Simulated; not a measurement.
# O7SrGa2B2, r2SCAN with spin-orbit coupling: a self-consistent calculation at fixed positions

Program: an electronic-structure code (development build), plane waves with its own PAW datasets. The cell is a known structure type with other elements put in, at an estimated volume. It was generated, and needn't be a real material.

## Input

Lengths are in Å, energies in eV and positions fractional. Keys for the starting density, mixing and convergence are left out.

```yaml
crystal:
  lattice:
    - [2.526224, 4.375542, 0.0]
    - [-2.526224, 4.375542, 0.0]
    - [0.0, -2.917025, 8.220312]
  atoms:
    - { symbol: O, position: [0.5, 0.4999, 0.4999] }
    - { symbol: O, position: [0.3205, 0.9572, 0.7927] }
    - { symbol: O, position: [0.515, 0.3205, 0.7927] }
    - { symbol: O, position: [0.9572, 0.515, 0.7927] }
    - { symbol: O, position: [0.485, 0.0428, 0.2073] }
    - { symbol: O, position: [0.0428, 0.6795, 0.2073] }
    - { symbol: O, position: [0.6795, 0.485, 0.2073] }
    - { symbol: Sr, position: [0.0, 0.0, 0.0] }
    - { symbol: Ga, position: [0.5704, 0.5703, 0.7111] }
    - { symbol: Ga, position: [0.4296, 0.4297, 0.2889] }
    - { symbol: B, position: [0.7353, 0.7352, 0.2058] }
    - { symbol: B, position: [0.2647, 0.2648, 0.7942] }
kpoints:
  mp_grid: { grid: [4, 4, 3], shift: [0.5, 0.5, 0.5] }
magnetization:
  noncollinear: true
  spin_orbit: true
scf:
  occupations: { method: gaussian, width: 0.0786 }
hamiltonian:
  pseudopotentials: { kind: paw_fr }
  xc: r2scan
basis:
  ecutwfc: 500
```

## Result

- Free energy: -15430.2849 eV per cell, -1285.8571 eV per atom (its zero depends on the PAW datasets)
- Energy extrapolated to zero smearing: -15430.2849 eV per cell
- Valence electrons: 84
- k-points at the start of the run: 24
- Spin: spinor wavefunctions, with every site's spin moment under 0.01 μB

Electrons near each atom are the smooth valence density's integral over a sphere (radii in Å: O 0.95, Sr 1.40, Ga 1.40, B 1.15). The spheres may overlap, only waves up to 11 Å⁻¹ are summed, and the values aren't ionic charges.

| Atom | Electrons |
|---|---|
| O 1 | 5.86 |
| O 2 | 5.91 |
| O 3 | 5.92 |
| O 4 | 5.92 |
| O 5 | 5.91 |
| O 6 | 5.92 |
| O 7 | 5.92 |
| Sr 8 | 7.96 |
| Ga 9 | 14.01 |
| Ga 10 | 14.01 |
| B 11 | 4.62 |
| B 12 | 4.62 |

Long-wave Fourier components of the smooth valence density, as the integral over the cell of the density times exp(-iG·r), in electrons:

| h k l | d, Å | Re | Im |
|---|---|---|---|
| 0 0 1 | 8.220 | 7.43 | 0.00 |
| 0 1 0 | 4.308 | -23.0 | 0.00 |
| 1 0 0 | 4.308 | -23.0 | 0.00 |
| 1 1 -1 | 4.308 | -23.0 | 0.00 |
| 0 1 -1 | 4.124 | 14.5 | 0.00 |
| 1 0 -1 | 4.124 | 14.6 | 0.00 |
| 1 1 0 | 4.124 | 14.6 | 0.00 |
| 0 0 2 | 4.110 | -36.4 | 0.01 |
| 0 1 1 | 3.568 | 13.4 | 0.01 |
| 1 0 1 | 3.568 | 13.4 | 0.00 |
| 1 1 -2 | 3.568 | 13.4 | 0.00 |
| 0 1 -2 | 3.273 | 11.3 | 0.00 |
| 1 0 -2 | 3.273 | 11.3 | 0.01 |
| 1 1 1 | 3.273 | 11.3 | -0.01 |

This state isn't known to be the ground state.
